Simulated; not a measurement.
# B2Rh3Ce, PBE +U: a self-consistent calculation at fixed positions

Program: an electronic-structure code (development build), plane waves with its own PAW datasets. The cell matches entry 1510972 of the Crystallography Open Database, at 1.032 times its volume per atom.

## Input

Lengths are in Å, energies in eV and positions fractional. Keys for the starting density, mixing and convergence are left out.

```yaml
crystal:
  lattice:
    - [5.55777175, 0.0, 0.0]
    - [-2.77888588, 4.81316779, 0.0]
    - [0.0, 0.0, 3.1179716]
  atoms:
    - { symbol: B, position: [0.3333, 0.6667, 0.0] }
    - { symbol: B, position: [0.6666, 0.3333, 0.0] }
    - { symbol: Rh, position: [0.5, 0.0, 0.5] }
    - { symbol: Rh, position: [0.5, 0.5, 0.5] }
    - { symbol: Rh, position: [0.0, 0.5, 0.5] }
    - { symbol: Ce, position: [0.0, 0.0, 0.0] }
kpoints:
  mp_grid: { grid: [4, 4, 6], shift: [0.0, 0.0, 0.5] }
magnetization:
  spin_polarized: true
scf:
  occupations: { method: fermi_dirac }
hamiltonian:
  pseudopotentials: { kind: paw }
  xc: pbe
  hubbard:
    projectors: all-electron-ortho-atomic
    sites:
      - { species: Ce, l: f, u_eff: 6.18 }
      - { species: Rh, l: d, u_eff: 0.51 }
basis:
  ecutwfc: 420
```

## Result

- Free energy: -26098.0569 eV per cell, -4349.6761 eV per atom (its zero depends on the PAW datasets)
- Energy extrapolated to zero smearing: -26098.0047 eV per cell
- Valence electrons: 69
- k-points at the start of the run: 48 (the crystal's symmetry wasn't imposed)
- Spin: collinear
- Total spin moment of the cell: about 1.1 μB

Electrons near each atom are the smooth valence density's integral over a sphere (radii in Å: B 1.15, Rh 1.40, Ce 1.40). The spheres may overlap, only waves up to 11 Å⁻¹ are summed, and the values aren't ionic charges. The spin moments are the program's own, from other spheres that don't overlap.

| Atom | Electrons | Spin moment, μB |
|---|---|---|
| B 1 | 2.90 | 0.00 |
| B 2 | 2.90 | 0.00 |
| Rh 3 | 16.55 | -0.01 |
| Rh 4 | 16.55 | -0.01 |
| Rh 5 | 16.55 | -0.01 |
| Ce 6 | 9.41 | 1.07 |

Long-wave Fourier components of the smooth valence density, as its integral over the cell times exp(-iG·r), in electrons:

| h k l | d, Å | Re | Im |
|---|---|---|---|
| 1 -1 0 | 4.813 | -8.25 | 0.00 |
| 1 0 0 | 4.813 | -8.25 | 0.00 |
| 0 1 0 | 4.813 | -8.25 | 0.00 |
| 0 0 1 | 3.118 | -25.4 | 0.00 |
| 2 -1 0 | 2.779 | -3.83 | 0.00 |
| 1 -2 0 | 2.779 | -3.83 | 0.00 |
| 1 1 0 | 2.779 | -3.83 | 0.00 |
| 1 -1 1 | 2.617 | 11.8 | 0.00 |
| 1 -1 -1 | 2.617 | 11.8 | 0.00 |
| 1 0 1 | 2.617 | 11.8 | 0.00 |
| 1 0 -1 | 2.617 | 11.8 | 0.00 |
| 0 1 1 | 2.617 | 11.8 | 0.00 |
| 0 1 -1 | 2.617 | 11.8 | 0.00 |
| 2 -2 0 | 2.407 | 27.7 | 0.00 |

This state isn't known to be the ground state. An open f shell has many self-consistent states, and a run often ends in a higher one.
